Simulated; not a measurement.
# CoN6C6H3, a composed functional: a self-consistent calculation at fixed positions

Program: an electronic-structure code (development build), plane waves with its own PAW datasets. The cell is strained, with displaced atoms. It was generated, and needn't be a real material.

## Input

Lengths are in Å, energies in eV and positions fractional. Keys for the starting density, mixing and convergence are left out.

```yaml
crystal:
  lattice:
    - [6.572555, -0.042931, -0.097597]
    - [-3.323457, 5.578506, 0.03516]
    - [-0.087047, -0.014046, 5.933629]
  atoms:
    - { symbol: Co, position: [0.002323, 0.007502, 0.996942] }
    - { symbol: "N", position: [0.380135, 0.008188, 0.314804] }
    - { symbol: "N", position: [0.00099, 0.370117, 0.327424] }
    - { symbol: "N", position: [0.627855, 0.627683, 0.326414] }
    - { symbol: "N", position: [0.998005, 0.621394, 0.675613] }
    - { symbol: "N", position: [0.628234, 0.002764, 0.681503] }
    - { symbol: "N", position: [0.372452, 0.371494, 0.675556] }
    - { symbol: C, position: [0.237379, 0.99755, 0.19089] }
    - { symbol: C, position: [0.99944, 0.239295, 0.197374] }
    - { symbol: C, position: [0.758396, 0.74868, 0.192397] }
    - { symbol: C, position: [0.994815, 0.766134, 0.806121] }
    - { symbol: C, position: [0.764119, 0.998453, 0.806299] }
    - { symbol: C, position: [0.238018, 0.236235, 0.819354] }
    - { symbol: H, position: [0.506467, 0.001696, 0.499557] }
    - { symbol: H, position: [0.003021, 0.502627, 0.502227] }
    - { symbol: H, position: [0.496804, 0.495298, 0.499352] }
kpoints:
  mp_grid: { grid: [3, 3, 3], shift: [0.0, 0.0, 0.0] }
magnetization:
  spin_polarized: false
scf:
  occupations: { method: fermi_dirac }
  lower_state_search: "off"
hamiltonian:
  pseudopotentials: { kind: paw }
  xc: { exchange: { rpw86: 0.86, rpbe: 0.14 }, correlation: pbe }
basis:
  ecutwfc: 420
```

## Result

- Free energy: -9047.0420 eV per cell, -565.4401 eV per atom (its zero depends on the PAW datasets)
- Energy extrapolated to zero smearing: -9047.0420 eV per cell
- Valence electrons: 74
- k-points at the start of the run: 14
- Spin: not polarised

Electrons near each atom are the smooth valence density's integral over a sphere (radii in Å: Co 1.39, N 1.02, C 1.06, H 0.66). The spheres may overlap, only waves up to 11 Å⁻¹ are summed, and the values aren't ionic charges.

| Atom | Electrons |
|---|---|
| Co 1 | 18.12 |
| N 2 | 5.38 |
| N 3 | 5.39 |
| N 4 | 5.39 |
| N 5 | 5.20 |
| N 6 | 5.38 |
| N 7 | 5.21 |
| C 8 | 4.65 |
| C 9 | 4.63 |
| C 10 | 4.61 |
| C 11 | 4.31 |
| C 12 | 4.66 |
| C 13 | 4.40 |
| H 14 | 0.61 |
| H 15 | 0.63 |
| H 16 | 0.62 |

Long-wave Fourier components of the smooth valence density, as the integral over the cell of the density times exp(-iG·r), in electrons:

| h k l | d, Å | Re | Im |
|---|---|---|---|
| 0 0 1 | 5.932 | 8.51 | 0.21 |
| 1 -1 0 | 5.689 | 18.9 | 0.37 |
| 1 0 0 | 5.623 | 18.6 | 0.10 |
| 0 1 0 | 5.557 | 18.5 | -1.17 |
| 1 -1 -1 | 4.154 | 19.0 | -0.17 |
| 1 0 -1 | 4.139 | 18.6 | -1.08 |
| 0 1 -1 | 4.066 | 19.1 | -0.97 |
| 1 -1 1 | 4.059 | 18.3 | 0.46 |
| 0 1 1 | 4.045 | 18.8 | -0.14 |
| 1 0 1 | 4.025 | 17.9 | -0.07 |
| 2 -1 0 | 3.285 | -1.21 | 0.52 |
| 1 -2 0 | 3.245 | -1.70 | 0.60 |
| 1 1 0 | 3.209 | -1.90 | -0.91 |
| 0 0 2 | 2.966 | -8.03 | 0.73 |

This state isn't known to be the ground state. Spin polarisation was switched off, and a magnetic state may lie much lower.
